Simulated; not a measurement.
# Cl8Cd4, r2SCAN: a self-consistent calculation at fixed positions

Program: an electronic-structure code (development build), plane waves with its own PAW datasets. The cell is a known structure type with other elements put in, at an estimated volume. It was generated, and needn't be a real material.

## Input

Lengths are in Å, energies in eV and positions fractional. Keys for the starting density, mixing and convergence are left out.

```yaml
crystal:
  lattice:
    - [6.7854, 0.0, 0.0]
    - [0.0, 8.101829, 0.0]
    - [0.0, 0.0, 6.450501]
  atoms:
    - { symbol: Cl, position: [0.0833, 0.625, 0.0] }
    - { symbol: Cl, position: [0.9167, 0.375, 0.5] }
    - { symbol: Cl, position: [0.4167, 0.125, 0.5] }
    - { symbol: Cl, position: [0.5833, 0.875, 0.0] }
    - { symbol: Cd, position: [0.0833, 0.125, 0.375] }
    - { symbol: Cd, position: [0.9167, 0.875, 0.875] }
    - { symbol: Cd, position: [0.4167, 0.625, 0.875] }
    - { symbol: Cd, position: [0.5833, 0.375, 0.375] }
    - { symbol: Cl, position: [0.0833, 0.125, 0.0] }
    - { symbol: Cl, position: [0.9167, 0.875, 0.5] }
    - { symbol: Cl, position: [0.4167, 0.625, 0.5] }
    - { symbol: Cl, position: [0.5833, 0.375, 0.0] }
kpoints:
  mp_grid: { grid: [3, 3, 3], shift: [0.5, 0.0, 0.0] }
magnetization:
  spin_polarized: false
scf:
  occupations: { method: fermi_dirac }
  lower_state_search: "off"
hamiltonian:
  pseudopotentials: { kind: paw }
  xc: r2scan
basis:
  ecutwfc: 500
```

## Result

- Free energy: -41755.9991 eV per cell, -3479.6666 eV per atom (its zero depends on the PAW datasets)
- Energy extrapolated to zero smearing: -41755.9991 eV per cell
- Valence electrons: 136
- k-points at the start of the run: 8
- Spin: not polarised

Electrons near each atom are the smooth valence density's integral over a sphere (radii in Å: Cl 1.28, Cd 1.40). The spheres may overlap, only waves up to 11 Å⁻¹ are summed, and the values aren't ionic charges.

| Atom | Electrons |
|---|---|
| Cl 1 | 6.27 |
| Cl 2 | 6.27 |
| Cl 3 | 6.27 |
| Cl 4 | 6.27 |
| Cd 5 | 18.77 |
| Cd 6 | 18.77 |
| Cd 7 | 18.77 |
| Cd 8 | 18.77 |
| Cl 9 | 6.26 |
| Cl 10 | 6.26 |
| Cl 11 | 6.26 |
| Cl 12 | 6.26 |

Long-wave Fourier components of the smooth valence density, as the integral over the cell of the density times exp(-iG·r), in electrons:

| h k l | d, Å | Re | Im |
|---|---|---|---|
| 1 1 0 | 5.202 | 41.6 | 0.00 |
| 1 -1 0 | 5.202 | 41.6 | 0.00 |
| 0 1 1 | 5.046 | -33.7 | 33.7 |
| 0 1 -1 | 5.046 | 33.7 | 33.7 |
| 1 1 1 | 4.049 | -15.7 | 15.6 |
| 1 1 -1 | 4.049 | 15.7 | 15.6 |
| 1 -1 1 | 4.049 | -15.7 | 15.6 |
| 1 -1 -1 | 4.049 | 15.7 | 15.6 |
| 1 2 0 | 3.478 | -46.2 | 0.00 |
| 1 -2 0 | 3.478 | 46.2 | 0.00 |
| 2 0 0 | 3.393 | 45.5 | 0.00 |
| 0 0 2 | 3.225 | 31.1 | 56.3 |
| 2 1 0 | 3.129 | -33.4 | 0.00 |
| 2 -1 0 | 3.129 | 33.4 | 0.00 |

This state isn't known to be the ground state.
